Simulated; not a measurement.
# Ti4O6, r2SCAN: a self-consistent calculation at fixed positions

Program: an electronic-structure code (development build), plane waves with its own PAW datasets. The cell is strained, with displaced atoms. It was generated, and needn't be a real material.

## Input

Lengths are in Å, energies in eV and positions fractional. Keys for the starting density, mixing and convergence are left out.

```yaml
crystal:
  lattice:
    - [5.45379148, -0.08988615, 0.04871818]
    - [2.90866883, 4.4626886, -0.01238636]
    - [2.995445, 1.50987838, 4.19551037]
  atoms:
    - { symbol: Ti, position: [0.09920198, 0.10003488, 0.10285548], spin: 1.0 }
    - { symbol: Ti, position: [0.40165376, 0.3990918, 0.40390723], spin: 1.0 }
    - { symbol: Ti, position: [0.89620223, 0.89958643, 0.89699073], spin: 1.0 }
    - { symbol: Ti, position: [0.59569397, 0.60472133, 0.59834378], spin: 1.0 }
    - { symbol: O, position: [0.70125531, 0.79982672, 0.24823213] }
    - { symbol: O, position: [0.2463886, 0.70551252, 0.80048391] }
    - { symbol: O, position: [0.80286309, 0.24601518, 0.70108625] }
    - { symbol: O, position: [0.2970406, 0.19490121, 0.75420475] }
    - { symbol: O, position: [0.74931899, 0.29898876, 0.19875303] }
    - { symbol: O, position: [0.19726727, 0.75437018, 0.29759988] }
kpoints:
  mp_grid: { grid: [4, 4, 4], shift: [0.0, 0.0, 0.0] }
magnetization:
  spin_polarized: true
scf:
  occupations: { method: fermi_dirac }
hamiltonian:
  pseudopotentials: { kind: paw }
  xc: r2scan
basis:
  ecutwfc: 500
```

## Result

- Free energy: -13412.9535 eV per cell, -1341.2953 eV per atom (its zero depends on the PAW datasets)
- Energy extrapolated to zero smearing: -13412.9344 eV per cell
- Valence electrons: 84
- k-points at the start of the run: 36
- Spin: collinear
- Total spin moment of the cell: about 0.0 μB

Electrons near each atom are the smooth valence density's integral over a sphere (radii in Å: Ti 1.40, O 0.95). The spheres may overlap, only waves up to 11 Å⁻¹ are summed, and the values aren't ionic charges. The spin moments are the program's own, from other spheres that don't overlap.

| Atom | Electrons | Spin moment, μB |
|---|---|---|
| Ti 1 | 15.89 | 0.05 |
| Ti 2 | 15.53 | -0.03 |
| Ti 3 | 15.85 | -0.05 |
| Ti 4 | 15.51 | 0.03 |
| O 5 | 6.51 | 0.00 |
| O 6 | 6.42 | 0.00 |
| O 7 | 6.37 | 0.00 |
| O 8 | 6.50 | 0.00 |
| O 9 | 6.41 | 0.00 |
| O 10 | 6.39 | 0.00 |

Long-wave Fourier components of the smooth valence density, as its integral over the cell times exp(-iG·r), in electrons:

| h k l | d, Å | Re | Im |
|---|---|---|---|
| 1 1 1 | 4.488 | -0.54 | -0.15 |
| 1 0 0 | 4.266 | 0.11 | 0.07 |
| 0 1 0 | 4.237 | 0.81 | 0.28 |
| 0 0 1 | 4.182 | -0.02 | 0.11 |
| 1 0 1 | 3.802 | 20.0 | 0.17 |
| 1 1 0 | 3.674 | 19.5 | -0.18 |
| 0 1 1 | 3.670 | 19.2 | 0.14 |
| 2 1 1 | 2.722 | -29.5 | -0.36 |
| 1 1 2 | 2.677 | -29.1 | -0.03 |
| 1 2 1 | 2.659 | -29.2 | -0.08 |
| 1 -1 0 | 2.606 | 17.5 | 0.14 |
| 0 1 -1 | 2.569 | 17.3 | -0.31 |
| 1 0 -1 | 2.539 | 17.0 | 0.17 |
| 2 1 2 | 2.345 | -0.14 | -0.46 |

This state isn't known to be the ground state.
